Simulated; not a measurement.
# Fe2Al4O8, BLYP: a self-consistent calculation at fixed positions

Program: an electronic-structure code (development build), plane waves with its own PAW datasets. The cell is strained, with displaced atoms. It was generated, and needn't be a real material.

## Input

Lengths are in Å, energies in eV and positions fractional. Keys for the starting density, mixing and convergence are left out.

```yaml
crystal:
  lattice:
    - [-0.090565, 4.216624, 3.996812]
    - [4.266834, -0.073166, 3.979413]
    - [4.312361, 4.244752, -0.118693]
  atoms:
    - { symbol: Fe, position: [0.135961, 0.118638, 0.104743] }
    - { symbol: Fe, position: [0.88727, 0.854761, 0.871665] }
    - { symbol: Al, position: [0.49089, 0.499473, 0.492916] }
    - { symbol: Al, position: [0.000726, 0.489412, 0.494999] }
    - { symbol: Al, position: [0.527867, 0.522069, 0.969703] }
    - { symbol: Al, position: [0.480516, 0.018551, 0.504809] }
    - { symbol: O, position: [0.248988, 0.26598, 0.26915] }
    - { symbol: O, position: [0.31045, 0.745219, 0.739478] }
    - { symbol: O, position: [0.260549, 0.262153, 0.709886] }
    - { symbol: O, position: [0.717171, 0.286309, 0.756552] }
    - { symbol: O, position: [0.728627, 0.259221, 0.241892] }
    - { symbol: O, position: [0.749079, 0.724185, 0.750075] }
    - { symbol: O, position: [0.258808, 0.707138, 0.244005] }
    - { symbol: O, position: [0.783465, 0.753593, 0.241673] }
kpoints:
  mp_grid: { grid: [4, 4, 4], shift: [0.0, 0.0, 0.0] }
magnetization:
  spin_polarized: false
scf:
  occupations: { method: fermi_dirac, width: 0.0958 }
  lower_state_search: "off"
hamiltonian:
  pseudopotentials: { kind: paw }
  xc: blyp
basis:
  ecutwfc: 420
```

## Result

- Free energy: -15703.1332 eV per cell, -1121.6524 eV per atom (its zero depends on the PAW datasets)
- Energy extrapolated to zero smearing: -15702.9135 eV per cell
- Valence electrons: 92
- k-points at the start of the run: 36
- Spin: not polarised

Electrons near each atom are the smooth valence density's integral over a sphere (radii in Å: Fe 1.40, Al 1.40, O 0.95). The spheres may overlap, only waves up to 11 Å⁻¹ are summed, and the values aren't ionic charges.

| Atom | Electrons |
|---|---|
| Fe 1 | 15.74 |
| Fe 2 | 16.03 |
| Al 3 | 2.61 |
| Al 4 | 2.98 |
| Al 5 | 3.60 |
| Al 6 | 3.05 |
| O 7 | 5.74 |
| O 8 | 5.81 |
| O 9 | 5.83 |
| O 10 | 5.74 |
| O 11 | 5.73 |
| O 12 | 5.86 |
| O 13 | 5.77 |
| O 14 | 5.71 |

Long-wave Fourier components of the smooth valence density, as its integral over the cell times exp(-iG·r), in electrons:

| h k l | d, Å | Re | Im |
|---|---|---|---|
| 0 0 1 | 4.939 | 16.2 | 1.52 |
| 1 0 0 | 4.890 | 13.2 | -1.29 |
| 0 1 0 | 4.865 | 10.7 | 1.35 |
| 1 1 1 | 4.752 | -8.61 | -1.87 |
| 0 1 1 | 4.333 | -0.08 | 1.46 |
| 1 0 1 | 4.266 | 1.06 | -0.54 |
| 1 1 0 | 4.045 | -1.24 | 0.80 |
| 1 -1 0 | 3.057 | 23.7 | -4.24 |
| 1 1 2 | 3.023 | -22.8 | -3.89 |
| 1 0 -1 | 3.006 | 23.2 | 2.51 |
| 0 1 -1 | 2.972 | 22.9 | 2.23 |
| 1 2 1 | 2.910 | -23.0 | -1.12 |
| 2 1 1 | 2.900 | -23.1 | -1.83 |
| 1 -1 -1 | 2.618 | 12.5 | -4.13 |

This state isn't known to be the ground state.
